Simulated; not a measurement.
# Tm2As4Cu2, r2SCAN: a self-consistent calculation at fixed positions

Program: an electronic-structure code (development build), plane waves with its own PAW datasets. The cell is a slab in vacuum. It was generated, and needn't be a real material.

## Input

Lengths are in Å, energies in eV and positions fractional. Keys for the starting density, mixing and convergence are left out.

```yaml
crystal:
  lattice:
    - [3.89705, 0.0, 0.0]
    - [0.583703, -9.913087, 0.0]
    - [0.0, 0.0, 19.01433335]
  atoms:
    - { symbol: Tm, position: [0.264531, 0.239803, 0.54682453], spin: 2.0 }
    - { symbol: Tm, position: [0.758787, 0.755249, 0.44887757], spin: -2.0 }
    - { symbol: As, position: [0.721398, 0.011952, 0.54555093] }
    - { symbol: As, position: [0.275092, 0.012495, 0.44746804] }
    - { symbol: As, position: [0.741154, 0.34408, 0.4484625] }
    - { symbol: As, position: [0.243343, 0.668031, 0.54931761] }
    - { symbol: Cu, position: [0.749365, 0.499016, 0.55296881], spin: 1.0 }
    - { symbol: Cu, position: [0.257542, 0.51586, 0.44703119], spin: -1.0 }
kpoints:
  mp_grid: { grid: [5, 2, 1], shift: [0.0, 0.5, 0.0] }
magnetization:
  spin_polarized: true
scf:
  occupations: { method: gaussian, width: 0.219 }
hamiltonian:
  pseudopotentials: { kind: paw }
  xc: r2scan
efield:
  axis: 3
  dipole_correction: true
  amplitude: 0.13
basis:
  ecutwfc: 500
```

## Result

- Free energy: -58567.0880 eV per cell, -7320.8860 eV per atom (its zero depends on the PAW datasets)
- Energy extrapolated to zero smearing: -58566.9974 eV per cell
- Valence electrons: 144
- k-points at the start of the run: 5
- Spin: collinear
- Total spin moment of the cell: about 0.1 μB

Electrons near each atom are the smooth valence density's integral over a sphere (radii in Å: Tm 1.40, As 1.40, Cu 1.40). The spheres may overlap, only waves up to 11 Å⁻¹ are summed, and the values aren't ionic charges. The spin moments are the program's own, from other spheres that don't overlap.

| Atom | Electrons | Spin moment, μB |
|---|---|---|
| Tm 1 | 20.78 | 1.52 |
| Tm 2 | 20.75 | -1.50 |
| As 3 | 13.97 | -0.01 |
| As 4 | 13.90 | 0.01 |
| As 5 | 14.02 | 0.01 |
| As 6 | 14.06 | -0.01 |
| Cu 7 | 18.41 | 0.00 |
| Cu 8 | 18.45 | 0.00 |

Long-wave Fourier components of the smooth valence density, as the integral over the cell of the density times exp(-iG·r), in electrons:

| h k l | d, Å | Re | Im |
|---|---|---|---|
| 0 0 1 | 19.014 | -135 | -1.44 |
| 0 1 0 | 9.913 | -21.2 | 0.14 |
| 0 0 2 | 9.507 | 111 | 2.36 |
| 0 1 1 | 8.790 | 25.6 | -0.03 |
| 0 1 -1 | 8.790 | 14.0 | 0.04 |
| 0 1 2 | 6.862 | -26.7 | -0.42 |
| 0 1 -2 | 6.862 | -4.87 | -0.37 |
| 0 0 3 | 6.338 | -76.4 | -2.43 |
| 0 1 3 | 5.340 | 24.6 | 1.15 |
| 0 1 -3 | 5.340 | -4.83 | 0.68 |
| 0 2 0 | 4.957 | 9.08 | -7.39 |
| 0 2 1 | 4.796 | -1.48 | 6.69 |
| 0 2 -1 | 4.796 | -15.2 | 7.36 |
| 0 0 4 | 4.754 | 37.0 | 1.61 |

This state isn't known to be the ground state. An open f shell has many self-consistent states, and a run often ends in a higher one.
